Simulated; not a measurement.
# CoF3Cs, PBE +U: a self-consistent calculation at fixed positions

Program: an electronic-structure code (development build), plane waves with its own PAW datasets. The cell is a known structure type with other elements put in, at an estimated volume. It was generated, and needn't be a real material.

## Input

Lengths are in Å, energies in eV and positions fractional. Keys for the starting density, mixing and convergence are left out.

```yaml
crystal:
  lattice:
    - [4.21701174, 0.0, 0.0]
    - [0.0, 4.21701174, 0.0]
    - [0.0, 0.0, 4.21701174]
  atoms:
    - { symbol: Co, position: [0.0, 0.0, 0.0], spin: 3.0 }
    - { symbol: F, position: [0.5, 0.0, 0.0] }
    - { symbol: F, position: [0.0, 0.5, 0.0] }
    - { symbol: F, position: [0.0, 0.0, 0.5] }
    - { symbol: Cs, position: [0.5, 0.5, 0.5] }
kpoints:
  mp_grid: { grid: [4, 4, 4], shift: [0.5, 0.5, 0.5] }
magnetization:
  spin_polarized: true
scf:
  occupations: { method: fermi_dirac }
hamiltonian:
  pseudopotentials: { kind: paw }
  xc: pbe
  hubbard:
    sites: [{ species: Co, l: d, u_eff: 3.77 }]
    projectors: all-electron-ortho-atomic
basis:
  ecutwfc: 420
```

## Result

- Free energy: -13223.6990 eV per cell, -2644.7398 eV per atom (its zero depends on the PAW datasets)
- Energy extrapolated to zero smearing: -13223.6990 eV per cell
- Valence electrons: 47
- k-points at the start of the run: 32 (the crystal's symmetry wasn't imposed)
- Spin: collinear
- Total spin moment of the cell: about 3.0 μB

Electrons near each atom are the smooth valence density's integral over a sphere (radii in Å: Co 1.39, F 0.96, Cs 1.40). The spheres may overlap, only waves up to 11 Å⁻¹ are summed, and the values aren't ionic charges. The spin moments are the program's own, from other spheres that don't overlap.

| Atom | Electrons | Spin moment, μB |
|---|---|---|
| Co 1 | 16.13 | 2.66 |
| F 2 | 6.71 | 0.05 |
| F 3 | 6.71 | 0.05 |
| F 4 | 6.71 | 0.05 |
| Cs 5 | 6.78 | 0.00 |

Eigenvalues of the Hubbard occupation matrices (spin up; spin down):

- Co 1 3d: 1.00 1.00 1.00 1.00 1.00; 0.03 0.08 0.08 1.00 1.00

Long-wave Fourier components of the smooth valence density, as the integral over the cell of the density times exp(-iG·r), in electrons:

| h k l | d, Å | Re | Im |
|---|---|---|---|
| 0 0 1 | 4.217 | 15.3 | 0.00 |
| 0 1 0 | 4.217 | 15.3 | 0.00 |
| 1 0 0 | 4.217 | 15.3 | 0.00 |
| 0 1 1 | 2.982 | 9.76 | 0.00 |
| 0 1 -1 | 2.982 | 9.81 | 0.00 |
| 1 0 1 | 2.982 | 9.81 | 0.00 |
| 1 0 -1 | 2.982 | 9.76 | 0.00 |
| 1 1 0 | 2.982 | 9.76 | 0.00 |
| 1 -1 0 | 2.982 | 9.81 | 0.00 |
| 1 1 1 | 2.435 | -5.08 | 0.00 |
| 1 1 -1 | 2.435 | -5.08 | 0.00 |
| 1 -1 1 | 2.435 | -5.04 | 0.00 |
| 1 -1 -1 | 2.435 | -5.08 | 0.00 |
| 0 0 2 | 2.108 | 23.6 | 0.00 |

This state isn't known to be the ground state.
